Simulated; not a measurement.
# LaH4O3, PBE: a self-consistent calculation at fixed positions

Program: an electronic-structure code (development build), plane waves with its own PAW datasets. The system is an isolated atom, molecule or cluster in a periodic box.

## Input

Lengths are in Å, energies in eV and positions fractional. Keys for the starting density, mixing and convergence are left out.

```yaml
crystal:
  lattice:
    - [15.283798, 0.0, 0.0]
    - [0.0, 15.283798, 0.0]
    - [0.0, 0.0, 15.283798]
  atoms:
    - { symbol: La, position: [0.5, 0.5, 0.5] }
    - { symbol: H, position: [0.591355183, 0.591355183, 0.591355183] }
    - { symbol: O, position: [0.603010786, 0.396989214, 0.396989214] }
    - { symbol: H, position: [0.642004504, 0.357995496, 0.428513013] }
    - { symbol: O, position: [0.396989214, 0.603010786, 0.396989214] }
    - { symbol: H, position: [0.357995496, 0.642004504, 0.428513013] }
    - { symbol: O, position: [0.396989214, 0.396989214, 0.603010786] }
    - { symbol: H, position: [0.405007174, 0.405007174, 0.665510343] }
kpoints:
  mp_grid: { grid: [1, 1, 1], shift: [0.0, 0.0, 0.0] }
magnetization:
  spin_polarized: false
scf:
  occupations: { method: fermi_dirac, width: 0.0171 }
  lower_state_search: "off"
hamiltonian:
  pseudopotentials: { kind: paw }
  xc: pbe
total_charge: 1
basis:
  ecutwfc: 420
```

## Result

- Free energy: -8005.3083 eV per cell, -1000.6635 eV per atom (its zero depends on the PAW datasets)
- Energy extrapolated to zero smearing: -8005.2873 eV per cell
- Valence electrons: 32
- k-points at the start of the run: 1
- Spin: not polarised

Electrons near each atom are the smooth valence density's integral over a sphere (radii in Å: La 1.40, H 0.66, O 0.95). The spheres may overlap, only waves up to 11 Å⁻¹ are summed, and the values aren't ionic charges.

| Atom | Electrons |
|---|---|
| La 1 | 7.92 |
| H 2 | 0.51 |
| O 3 | 5.60 |
| H 4 | 1.03 |
| O 5 | 5.60 |
| H 6 | 1.03 |
| O 7 | 5.61 |
| H 8 | 1.03 |

Long-wave Fourier components of the smooth valence density, as its integral over the cell times exp(-iG·r), in electrons:

| h k l | d, Å | Re | Im |
|---|---|---|---|
| 0 0 1 | 15.284 | -26.8 | -3.22 |
| 0 1 0 | 15.284 | -26.7 | -3.63 |
| 1 0 0 | 15.284 | -26.7 | -3.63 |
| 0 1 1 | 10.807 | 24.9 | 5.13 |
| 0 1 -1 | 10.807 | 20.3 | 0.34 |
| 1 0 1 | 10.807 | 24.9 | 5.13 |
| 1 0 -1 | 10.807 | 20.3 | 0.34 |
| 1 1 0 | 10.807 | 25.1 | 5.68 |
| 1 -1 0 | 10.807 | 20.0 | 0.00 |
| 1 1 1 | 8.824 | -25.0 | -10.8 |
| 1 1 -1 | 8.824 | -17.8 | 2.25 |
| 1 -1 1 | 8.824 | -17.2 | 2.95 |
| 1 -1 -1 | 8.824 | -17.2 | -2.95 |
| 0 0 2 | 7.642 | 14.2 | 5.27 |

This state isn't known to be the ground state.
